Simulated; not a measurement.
# K2TeBr6, a composed functional: a self-consistent calculation at fixed positions

Program: an electronic-structure code (development build), plane waves with its own PAW datasets. The cell is strained, with displaced atoms. It was generated, and needn't be a real material.

## Input

Lengths are in Å, energies in eV and positions fractional. Keys for the starting density, mixing and convergence are left out.

```yaml
crystal:
  lattice:
    - [0.015882, 5.513431, 5.444895]
    - [5.320007, 0.079104, 5.381673]
    - [5.233432, 5.363633, 0.165679]
  atoms:
    - { symbol: K, position: [0.233104, 0.245615, 0.255526] }
    - { symbol: K, position: [0.785424, 0.730371, 0.712929] }
    - { symbol: Te, position: [0.99545, 0.005727, 0.007687] }
    - { symbol: Br, position: [0.764113, 0.221188, 0.241454] }
    - { symbol: Br, position: [0.247328, 0.753152, 0.270245] }
    - { symbol: Br, position: [0.241502, 0.747492, 0.755507] }
    - { symbol: Br, position: [0.759518, 0.231751, 0.769666] }
    - { symbol: Br, position: [0.239643, 0.264233, 0.753809] }
    - { symbol: Br, position: [0.761779, 0.775233, 0.218045] }
kpoints:
  mp_grid: { grid: [3, 3, 3], shift: [0.0, 0.5, 0.5] }
magnetization:
  spin_polarized: false
scf:
  occupations: { method: fermi_dirac }
  lower_state_search: "off"
hamiltonian:
  pseudopotentials: { kind: paw }
  xc: { exchange: r2scan, correlation: pbe }
basis:
  ecutwfc: 500
```

## Result

- Free energy: -26843.5808 eV per cell, -2982.6201 eV per atom (its zero depends on the PAW datasets)
- Energy extrapolated to zero smearing: -26843.5808 eV per cell
- Valence electrons: 76
- k-points at the start of the run: 14
- Spin: not polarised

Electrons near each atom are the smooth valence density's integral over a sphere (radii in Å: K 1.40, Te 1.40, Br 1.40). The spheres may overlap, only waves up to 11 Å⁻¹ are summed, and the values aren't ionic charges.

| Atom | Electrons |
|---|---|
| K 1 | 7.78 |
| K 2 | 7.78 |
| Te 3 | 14.07 |
| Br 4 | 6.27 |
| Br 5 | 6.11 |
| Br 6 | 6.14 |
| Br 7 | 6.15 |
| Br 8 | 6.13 |
| Br 9 | 6.20 |

Long-wave Fourier components of the smooth valence density, as its integral over the cell times exp(-iG·r), in electrons:

| h k l | d, Å | Re | Im |
|---|---|---|---|
| 1 1 1 | 6.255 | 14.0 | -0.63 |
| 1 0 0 | 6.229 | 18.1 | -0.05 |
| 0 1 0 | 6.136 | 14.9 | -0.31 |
| 0 0 1 | 6.003 | 13.2 | -0.59 |
| 1 0 1 | 5.395 | 9.56 | 1.55 |
| 1 1 0 | 5.326 | 9.63 | 2.16 |
| 0 1 1 | 5.268 | 9.83 | -5.87 |
| 2 1 1 | 3.874 | 14.6 | 2.36 |
| 1 -1 0 | 3.795 | 14.4 | 1.57 |
| 1 2 1 | 3.783 | 14.6 | 0.69 |
| 1 1 2 | 3.743 | 14.3 | 2.77 |
| 0 1 -1 | 3.712 | 14.8 | 0.84 |
| 1 0 -1 | 3.709 | 14.0 | 0.77 |
| 2 0 1 | 3.288 | 8.12 | 0.18 |

This state isn't known to be the ground state.
